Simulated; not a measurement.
# OC2H6, PBE: a self-consistent calculation at fixed positions

Program: an electronic-structure code (development build), plane waves with its own PAW datasets. The system is an isolated atom, molecule or cluster in a periodic box.

## Input

Lengths are in Å, energies in eV and positions fractional. Keys for the starting density, mixing and convergence are left out.

```yaml
crystal:
  lattice:
    - [13.165116, 0.0, 0.0]
    - [0.0, 13.165116, 0.0]
    - [0.0, 0.0, 13.165116]
  atoms:
    - { symbol: O, position: [0.5, 0.5, 0.5] }
    - { symbol: C, position: [0.5, 0.5, 0.609568631] }
    - { symbol: H, position: [0.5, 0.578156486, 0.636890836] }
    - { symbol: H, position: [0.432314497, 0.460921757, 0.636890836] }
    - { symbol: H, position: [0.567685503, 0.460921757, 0.636890836] }
    - { symbol: C, position: [0.5, 0.5, 0.390431369] }
    - { symbol: H, position: [0.5, 0.578156486, 0.363109164] }
    - { symbol: H, position: [0.567685503, 0.460921757, 0.363109164] }
    - { symbol: H, position: [0.432314497, 0.460921757, 0.363109164] }
kpoints:
  mp_grid: { grid: [1, 1, 1], shift: [0.0, 0.0, 0.0] }
magnetization:
  spin_polarized: false
scf:
  occupations: { method: fermi_dirac }
  lower_state_search: "off"
hamiltonian:
  pseudopotentials: { kind: paw }
  xc: pbe
basis:
  ecutwfc: 420
```

## Result

- Free energy: -1163.1482 eV per cell, -129.2387 eV per atom (its zero depends on the PAW datasets)
- Energy extrapolated to zero smearing: -1163.1482 eV per cell
- Valence electrons: 20
- k-points at the start of the run: 1
- Spin: not polarised

Electrons near each atom are the smooth valence density's integral over a sphere (radii in Å: O 0.95, C 1.06, H 0.66). The spheres may overlap, only waves up to 11 Å⁻¹ are summed, and the values aren't ionic charges.

| Atom | Electrons |
|---|---|
| O 1 | 5.96 |
| C 2 | 4.63 |
| H 3 | 0.89 |
| H 4 | 0.89 |
| H 5 | 0.89 |
| C 6 | 4.63 |
| H 7 | 0.89 |
| H 8 | 0.89 |
| H 9 | 0.89 |

Long-wave Fourier components of the smooth valence density, as its integral over the cell times exp(-iG·r), in electrons:

| h k l | d, Å | Re | Im |
|---|---|---|---|
| 0 0 1 | 13.165 | -15.8 | 0.00 |
| 0 1 0 | 13.165 | -19.2 | -0.02 |
| 1 0 0 | 13.165 | -19.2 | 0.00 |
| 0 1 1 | 9.309 | 15.2 | 0.02 |
| 0 1 -1 | 9.309 | 15.2 | 0.02 |
| 1 0 1 | 9.309 | 15.2 | 0.00 |
| 1 0 -1 | 9.309 | 15.2 | 0.00 |
| 1 1 0 | 9.309 | 18.4 | -0.05 |
| 1 -1 0 | 9.309 | 18.4 | 0.05 |
| 1 1 1 | 7.601 | -14.7 | 0.03 |
| 1 1 -1 | 7.601 | -14.7 | 0.03 |
| 1 -1 1 | 7.601 | -14.7 | -0.03 |
| 1 -1 -1 | 7.601 | -14.7 | -0.03 |
| 0 0 2 | 6.583 | 6.37 | 0.00 |

This state isn't known to be the ground state.
